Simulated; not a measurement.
# NbH2Co4, a composed functional: a self-consistent calculation at fixed positions

Program: an electronic-structure code (development build), plane waves with its own PAW datasets. The cell is a stack of two films. It was generated, and needn't be a real material.

## Input

Lengths are in Å, energies in eV and positions fractional. Keys for the starting density, mixing and convergence are left out.

```yaml
crystal:
  lattice:
    - [3.182545, -0.057625, 0.016486]
    - [0.057625, -3.144378, -0.056307]
    - [0.041933, 0.143224, 7.378905]
  atoms:
    - { symbol: Nb, position: [0.757498, 0.055525, 0.096722] }
    - { symbol: H, position: [0.775348, 0.452978, 0.252633] }
    - { symbol: H, position: [0.28393, 0.974505, 0.249474] }
    - { symbol: Co, position: [0.622363, 0.236192, 0.430034] }
    - { symbol: Co, position: [0.653365, 0.279889, 0.742885] }
    - { symbol: Co, position: [0.193545, 0.80866, 0.589865] }
    - { symbol: Co, position: [0.206779, 0.761122, 0.904631] }
kpoints:
  mp_grid: { grid: [6, 6, 3], shift: [0.5, 0.5, 0.0] }
magnetization:
  spin_polarized: false
scf:
  occupations: { method: fermi_dirac }
  lower_state_search: "off"
hamiltonian:
  pseudopotentials: { kind: paw }
  xc: { exchange: rpw86, correlation: none }
basis:
  ecutwfc: 420
```

## Result

- Free energy: -25032.8948 eV per cell, -3576.1278 eV per atom (its zero depends on the PAW datasets)
- Energy extrapolated to zero smearing: -25032.7243 eV per cell
- Valence electrons: 83
- k-points at the start of the run: 54
- Spin: not polarised

Electrons near each atom are the smooth valence density's integral over a sphere (radii in Å: Nb 1.40, H 0.66, Co 1.39). The spheres may overlap, only waves up to 11 Å⁻¹ are summed, and the values aren't ionic charges.

| Atom | Electrons |
|---|---|
| Nb 1 | 11.77 |
| H 2 | 0.85 |
| H 3 | 0.72 |
| Co 4 | 16.92 |
| Co 5 | 16.88 |
| Co 6 | 16.80 |
| Co 7 | 17.25 |

Long-wave Fourier components of the smooth valence density, as its integral over the cell times exp(-iG·r), in electrons:

| h k l | d, Å | Re | Im |
|---|---|---|---|
| 0 0 1 | 7.375 | -6.13 | 18.4 |
| 0 0 2 | 3.687 | 7.32 | 2.07 |
| 1 0 0 | 3.181 | -8.46 | 2.20 |
| 0 1 0 | 3.141 | 11.0 | -3.14 |
| 1 0 1 | 2.933 | 18.1 | -2.22 |
| 0 1 -1 | 2.930 | 8.87 | 13.8 |
| 1 0 -1 | 2.908 | -2.42 | -3.77 |
| 0 1 1 | 2.852 | -6.46 | 7.04 |
| 0 0 3 | 2.458 | -3.62 | -3.70 |
| 0 1 -2 | 2.437 | 1.45 | 18.4 |
| 1 0 2 | 2.423 | 4.27 | -17.2 |
| 1 0 -2 | 2.394 | 3.90 | -4.22 |
| 0 1 2 | 2.348 | 11.1 | 5.31 |
| 1 1 0 | 2.277 | 39.2 | 17.7 |

This state isn't known to be the ground state.
